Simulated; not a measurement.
# LaAs, PBE: a self-consistent calculation at fixed positions

Program: an electronic-structure code (development build), plane waves with its own PAW datasets. The cell matches entry 9008656 of the Crystallography Open Database, at 1.024 times its volume per atom.

## Input

Lengths are in Å, energies in eV and positions fractional. Keys for the starting density, mixing and convergence are left out.

```yaml
crystal:
  lattice:
    - [0.0, 3.087077, 3.087077]
    - [3.087077, 0.0, 3.087077]
    - [3.087077, 3.087077, 0.0]
  atoms:
    - { symbol: La, position: [0.0, 0.0, 0.0] }
    - { symbol: As, position: [0.5, 0.5, 0.5] }
kpoints:
  mp_grid: { grid: [5, 5, 5], shift: [0.0, 0.0, 0.0] }
magnetization:
  spin_polarized: false
scf:
  occupations: { method: fermi_dirac, width: 0.1258 }
  lower_state_search: "off"
hamiltonian:
  pseudopotentials: { kind: paw }
  xc: pbe
basis:
  ecutwfc: 420
```

## Result

- Free energy: -11109.3560 eV per cell, -5554.6780 eV per atom (its zero depends on the PAW datasets)
- Energy extrapolated to zero smearing: -11109.3425 eV per cell
- Valence electrons: 26
- k-points at the start of the run: 10
- Spin: not polarised

Electrons near each atom are the smooth valence density's integral over a sphere (radii in Å: La 1.40, As 1.40). The spheres may overlap, only waves up to 11 Å⁻¹ are summed, and the values aren't ionic charges.

| Atom | Electrons |
|---|---|
| La 1 | 8.18 |
| As 2 | 14.18 |

Long-wave Fourier components of the smooth valence density, as its integral over the cell times exp(-iG·r), in electrons:

| h k l | d, Å | Re | Im |
|---|---|---|---|
| 0 0 1 | 3.565 | -6.09 | 0.00 |
| 0 1 0 | 3.565 | -6.09 | 0.00 |
| 1 0 0 | 3.565 | -6.09 | 0.00 |
| 1 1 1 | 3.565 | -6.09 | 0.00 |
| 0 1 1 | 3.087 | 14.5 | 0.00 |
| 1 0 1 | 3.087 | 14.5 | 0.00 |
| 1 1 0 | 3.087 | 14.5 | 0.00 |
| 0 1 -1 | 2.183 | 9.68 | 0.00 |
| 1 0 -1 | 2.183 | 9.68 | 0.00 |
| 1 1 2 | 2.183 | 9.68 | 0.00 |
| 1 2 1 | 2.183 | 9.68 | 0.00 |
| 1 -1 0 | 2.183 | 9.68 | 0.00 |
| 2 1 1 | 2.183 | 9.68 | 0.00 |
| 0 1 2 | 1.862 | -5.47 | 0.00 |

This state isn't known to be the ground state.
